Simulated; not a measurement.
# Fe4P2O10Cr, a composed functional: a self-consistent calculation at fixed positions

Program: an electronic-structure code (development build), plane waves with its own PAW datasets. The cell is a crystal's, with a point defect. It was generated, and needn't be a real material.

## Input

Lengths are in Å, energies in eV and positions fractional. Keys for the starting density, mixing and convergence are left out.

```yaml
crystal:
  lattice:
    - [0.019881, 5.440783, 0.003728]
    - [5.435015, 0.019881, 0.04026]
    - [2.680454, 2.725981, -6.356732]
  atoms:
    - { symbol: Fe, position: [0.481032, 0.486703, 0.00889] }
    - { symbol: Fe, position: [0.493923, 0.993779, 0.504317] }
    - { symbol: Fe, position: [0.999425, 0.47575, 0.028625] }
    - { symbol: Fe, position: [0.521766, 0.505284, 0.507614] }
    - { symbol: P, position: [0.876374, 0.114212, 0.74445] }
    - { symbol: P, position: [0.132126, 0.909657, 0.2539] }
    - { symbol: O, position: [0.309238, 0.806357, 0.358363] }
    - { symbol: O, position: [0.821489, 0.827656, 0.887955] }
    - { symbol: O, position: [0.808343, 0.826234, 0.398365] }
    - { symbol: O, position: [0.826274, 0.320681, 0.878937] }
    - { symbol: O, position: [0.687931, 0.19104, 0.617942] }
    - { symbol: O, position: [0.16643, 0.677844, 0.105114] }
    - { symbol: O, position: [0.196631, 0.206795, 0.60825] }
    - { symbol: O, position: [0.1833, 0.191313, 0.113166] }
    - { symbol: O, position: [0.632579, 0.401204, 0.24031] }
    - { symbol: O, position: [0.382017, 0.636527, 0.742485] }
    - { symbol: Cr, position: [0.0084, 0.334979, 0.371915] }
kpoints:
  mp_grid: { grid: [4, 4, 3], shift: [0.0, 0.0, 0.0] }
magnetization:
  spin_polarized: false
scf:
  occupations: { method: tetrahedron }
  lower_state_search: "off"
hamiltonian:
  pseudopotentials: { kind: paw }
  xc: { exchange: b88, correlation: pbe }
basis:
  ecutwfc: 420
```

## Result

- Free energy: -28528.3918 eV per cell, -1678.1407 eV per atom (its zero depends on the PAW datasets)
- Valence electrons: 148
- k-points at the start of the run: 26
- Spin: not polarised

Electrons near each atom are the smooth valence density's integral over a sphere (radii in Å: Fe 1.40, P 1.39, O 0.95, Cr 1.40). The spheres may overlap, only waves up to 11 Å⁻¹ are summed, and the values aren't ionic charges.

| Atom | Electrons |
|---|---|
| Fe 1 | 15.77 |
| Fe 2 | 15.85 |
| Fe 3 | 16.58 |
| Fe 4 | 15.86 |
| P 5 | 8.65 |
| P 6 | 8.96 |
| O 7 | 5.96 |
| O 8 | 5.88 |
| O 9 | 5.79 |
| O 10 | 5.72 |
| O 11 | 5.91 |
| O 12 | 5.75 |
| O 13 | 5.79 |
| O 14 | 6.03 |
| O 15 | 5.58 |
| O 16 | 5.57 |
| Cr 17 | 13.74 |

Long-wave Fourier components of the smooth valence density, as its integral over the cell times exp(-iG·r), in electrons:

| h k l | d, Å | Re | Im |
|---|---|---|---|
| 0 0 1 | 6.378 | -8.60 | -11.3 |
| 0 1 0 | 5.027 | -29.0 | -12.4 |
| 1 0 0 | 5.007 | -9.50 | -0.54 |
| 1 0 1 | 5.002 | 15.3 | -14.1 |
| 0 1 1 | 4.973 | -27.1 | 10.6 |
| 1 1 1 | 3.859 | -3.58 | 15.5 |
| 1 -1 0 | 3.831 | -3.87 | 11.8 |
| 0 1 -1 | 3.373 | -26.5 | -3.68 |
| 1 0 -1 | 3.352 | 31.4 | 7.02 |
| 1 0 2 | 3.348 | -34.2 | 10.3 |
| 0 1 2 | 3.325 | -27.4 | 0.65 |
| 1 1 0 | 3.318 | 6.56 | -11.0 |
| 1 -1 1 | 3.298 | -3.65 | 0.90 |
| 1 1 2 | 3.285 | -6.16 | -0.10 |

This state isn't known to be the ground state.
